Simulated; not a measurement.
# As4Ag2Nd2, PBE: a self-consistent calculation at fixed positions

Program: an electronic-structure code (development build), plane waves with its own PAW datasets. The cell is strained, with displaced atoms. It was generated, and needn't be a real material.

## Input

Lengths are in Å, energies in eV and positions fractional. Keys for the starting density, mixing and convergence are left out.

```yaml
crystal:
  lattice:
    - [4.038663, 0.01043, 0.000925]
    - [0.010533, 3.954291, 0.108127]
    - [0.002422, 0.280251, 10.528668]
  atoms:
    - { symbol: As, position: [0.253215, 0.264331, 0.176356] }
    - { symbol: As, position: [0.713497, 0.713658, 0.825827] }
    - { symbol: Ag, position: [0.267011, 0.762341, 0.997103] }
    - { symbol: Ag, position: [0.752284, 0.230994, 0.001094] }
    - { symbol: Nd, position: [0.242135, 0.263886, 0.73028] }
    - { symbol: Nd, position: [0.725668, 0.747366, 0.264014] }
    - { symbol: As, position: [0.258302, 0.728718, 0.491863] }
    - { symbol: As, position: [0.746595, 0.256249, 0.501339] }
kpoints:
  mp_grid: { grid: [5, 5, 2], shift: [0.0, 0.5, 0.5] }
magnetization:
  spin_polarized: false
scf:
  occupations: { method: fermi_dirac }
  lower_state_search: "off"
hamiltonian:
  pseudopotentials: { kind: paw }
  xc: pbe
basis:
  ecutwfc: 420
```

## Result

- Free energy: -49270.3192 eV per cell, -6158.7899 eV per atom (its zero depends on the PAW datasets)
- Energy extrapolated to zero smearing: -49269.7294 eV per cell
- Valence electrons: 126
- k-points at the start of the run: 25
- Spin: not polarised

Electrons near each atom are the smooth valence density's integral over a sphere (radii in Å: As 1.40, Ag 1.40, Nd 1.40). The spheres may overlap, only waves up to 11 Å⁻¹ are summed, and the values aren't ionic charges.

| Atom | Electrons |
|---|---|
| As 1 | 14.19 |
| As 2 | 14.23 |
| Ag 3 | 18.23 |
| Ag 4 | 18.22 |
| Nd 5 | 11.56 |
| Nd 6 | 11.57 |
| As 7 | 13.95 |
| As 8 | 13.93 |

Long-wave Fourier components of the smooth valence density, as its integral over the cell times exp(-iG·r), in electrons:

| h k l | d, Å | Re | Im |
|---|---|---|---|
| 0 0 1 | 10.517 | 18.0 | -0.55 |
| 0 0 2 | 5.258 | 22.6 | 0.95 |
| 1 0 0 | 4.039 | -6.13 | -0.30 |
| 0 1 0 | 3.950 | -3.72 | -0.25 |
| 1 0 1 | 3.771 | -5.82 | -0.07 |
| 1 0 -1 | 3.770 | 2.34 | 0.80 |
| 0 1 1 | 3.765 | -0.04 | -1.42 |
| 0 1 -1 | 3.634 | 6.75 | 2.33 |
| 0 0 3 | 3.506 | -10.9 | -0.20 |
| 0 1 2 | 3.243 | -18.2 | -1.05 |
| 1 0 2 | 3.203 | -17.5 | -1.65 |
| 1 0 -2 | 3.203 | 18.0 | 2.66 |
| 0 1 -2 | 3.079 | 24.3 | 1.29 |
| 1 1 0 | 2.831 | 13.0 | -4.34 |

This state isn't known to be the ground state.
